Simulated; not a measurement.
# SbCoCa3, a composed functional: a self-consistent calculation at fixed positions

Program: an electronic-structure code (development build), plane waves with its own PAW datasets. The cell is a known structure type with other elements put in, at an estimated volume. It was generated, and needn't be a real material.

## Input

Lengths are in Å, energies in eV and positions fractional. Keys for the starting density, mixing and convergence are left out.

```yaml
crystal:
  lattice:
    - [4.982789, 0.0, 0.0]
    - [0.0, 4.982789, 0.0]
    - [0.0, 0.0, 4.982789]
  atoms:
    - { symbol: Sb, position: [0.5, 0.5, 0.5] }
    - { symbol: Co, position: [0.0, 0.0, 0.0] }
    - { symbol: Ca, position: [0.0, 0.5, 0.5] }
    - { symbol: Ca, position: [0.5, 0.0, 0.5] }
    - { symbol: Ca, position: [0.5, 0.5, 0.0] }
kpoints:
  mp_grid: { grid: [2, 2, 2], shift: [0, 0, 0] }
magnetization:
  spin_polarized: false
scf:
  occupations: { method: cold, width: 0.0109 }
hamiltonian:
  pseudopotentials: { kind: paw }
  xc: { exchange: pbesol, correlation: pbesol, exx: { coeff: 0.159 } }
basis:
  ecutwfc: 420
```

## Result

The hybrid ran on the mesh above. Its free energy and density were then corrected to a 4×4×4 mesh, by adding the change that a PBEsol run showed between the two meshes.

- Free energy: -16910.0356 eV per cell, -3382.0071 eV per atom (its zero depends on the PAW datasets)
- Valence electrons: 62
- k-points at the start of the run: 4
- Spin: not polarised

Electrons near each atom are the smooth valence density's integral over a sphere (radii in Å: Sb 1.40, Co 1.39, Ca 1.40). The spheres may overlap, only waves up to 11 Å⁻¹ are summed, and the values aren't ionic charges.

| Atom | Electrons |
|---|---|
| Sb 1 | 14.11 |
| Co 2 | 16.12 |
| Ca 3 | 8.84 |
| Ca 4 | 8.84 |
| Ca 5 | 8.84 |

Long-wave Fourier components of the smooth valence density, as its integral over the cell times exp(-iG·r), in electrons:

| h k l | d, Å | Re | Im |
|---|---|---|---|
| 0 0 1 | 4.983 | -4.83 | 0.00 |
| 0 1 0 | 4.983 | -4.83 | 0.00 |
| 1 0 0 | 4.983 | -4.83 | 0.00 |
| 0 1 1 | 3.523 | 17.6 | 0.00 |
| 0 1 -1 | 3.523 | 17.6 | 0.00 |
| 1 0 1 | 3.523 | 17.6 | 0.00 |
| 1 0 -1 | 3.523 | 17.6 | 0.00 |
| 1 1 0 | 3.523 | 17.6 | 0.00 |
| 1 -1 0 | 3.523 | 17.6 | 0.00 |
| 1 1 1 | 2.877 | 19.9 | 0.00 |
| 1 1 -1 | 2.877 | 19.9 | 0.00 |
| 1 -1 1 | 2.877 | 19.9 | 0.00 |
| 1 -1 -1 | 2.877 | 19.9 | 0.00 |
| 0 0 2 | 2.491 | 33.0 | 0.00 |

This state isn't known to be the ground state.
